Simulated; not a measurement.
# Ni12Sn4, r2SCAN: a self-consistent calculation at fixed positions

Program: an electronic-structure code (development build), plane waves with its own PAW datasets. The cell is a known structure type with other elements put in, at an estimated volume. It was generated, and needn't be a real material.

## Input

Lengths are in Å, energies in eV and positions fractional. Keys for the starting density, mixing and convergence are left out.

```yaml
crystal:
  lattice:
    - [5.740509, 0.0, 0.0]
    - [0.0, 7.626981, 0.0]
    - [0.0, 0.0, 5.099747]
  atoms:
    - { symbol: Ni, position: [0.18433, 0.05895, 0.33361] }
    - { symbol: Ni, position: [0.31567, 0.94105, 0.83361] }
    - { symbol: Ni, position: [0.68433, 0.44105, 0.16639] }
    - { symbol: Ni, position: [0.81567, 0.55895, 0.66639] }
    - { symbol: Ni, position: [0.81567, 0.94105, 0.66639] }
    - { symbol: Ni, position: [0.68433, 0.05895, 0.16639] }
    - { symbol: Ni, position: [0.31567, 0.55895, 0.83361] }
    - { symbol: Ni, position: [0.18433, 0.44105, 0.33361] }
    - { symbol: Ni, position: [0.03489, 0.25, 0.83777] }
    - { symbol: Ni, position: [0.46511, 0.75, 0.33777] }
    - { symbol: Ni, position: [0.53489, 0.25, 0.66223] }
    - { symbol: Ni, position: [0.96511, 0.75, 0.16223] }
    - { symbol: Sn, position: [0.8979, 0.25, 0.44741] }
    - { symbol: Sn, position: [0.6021, 0.75, 0.94741] }
    - { symbol: Sn, position: [0.3979, 0.25, 0.05259] }
    - { symbol: Sn, position: [0.1021, 0.75, 0.55259] }
kpoints:
  mp_grid: { grid: [3, 3, 4], shift: [0.5, 0.0, 0.5] }
magnetization:
  spin_polarized: false
scf:
  occupations: { method: fermi_dirac }
  lower_state_search: "off"
hamiltonian:
  pseudopotentials: { kind: paw }
  xc: r2scan
basis:
  ecutwfc: 500
```

## Result

- Free energy: -94287.4021 eV per cell, -5892.9626 eV per atom (its zero depends on the PAW datasets)
- Energy extrapolated to zero smearing: -94287.2335 eV per cell
- Valence electrons: 272
- k-points at the start of the run: 8
- Spin: not polarised

Electrons near each atom are the smooth valence density's integral over a sphere (radii in Å: Ni 1.38, Sn 1.40). The spheres may overlap, only waves up to 11 Å⁻¹ are summed, and the values aren't ionic charges.

| Atom | Electrons |
|---|---|
| Ni 1 | 17.73 |
| Ni 2 | 17.73 |
| Ni 3 | 17.73 |
| Ni 4 | 17.73 |
| Ni 5 | 17.73 |
| Ni 6 | 17.73 |
| Ni 7 | 17.73 |
| Ni 8 | 17.73 |
| Ni 9 | 17.80 |
| Ni 10 | 17.80 |
| Ni 11 | 17.80 |
| Ni 12 | 17.80 |
| Sn 13 | 13.14 |
| Sn 14 | 13.14 |
| Sn 15 | 13.14 |
| Sn 16 | 13.14 |

Long-wave Fourier components of the smooth valence density, as the integral over the cell of the density times exp(-iG·r), in electrons:

| h k l | d, Å | Re | Im |
|---|---|---|---|
| 0 1 1 | 4.239 | 0.58 | 0.00 |
| 0 1 -1 | 4.239 | -0.58 | 0.00 |
| 0 2 0 | 3.813 | -10.4 | 0.00 |
| 1 0 1 | 3.813 | -23.1 | 0.00 |
| 1 0 -1 | 3.813 | -23.1 | 0.00 |
| 1 1 1 | 3.410 | -7.77 | 0.00 |
| 1 1 -1 | 3.410 | -7.77 | 0.00 |
| 1 -1 1 | 3.410 | 7.77 | 0.00 |
| 1 -1 -1 | 3.410 | 7.77 | 0.00 |
| 2 0 0 | 2.870 | -15.0 | 0.00 |
| 1 2 1 | 2.696 | -19.2 | 0.00 |
| 1 2 -1 | 2.696 | -19.2 | 0.00 |
| 1 -2 1 | 2.696 | -19.2 | 0.00 |
| 1 -2 -1 | 2.696 | -19.2 | 0.00 |

This state isn't known to be the ground state. Spin polarisation was switched off, and a magnetic state may lie much lower.
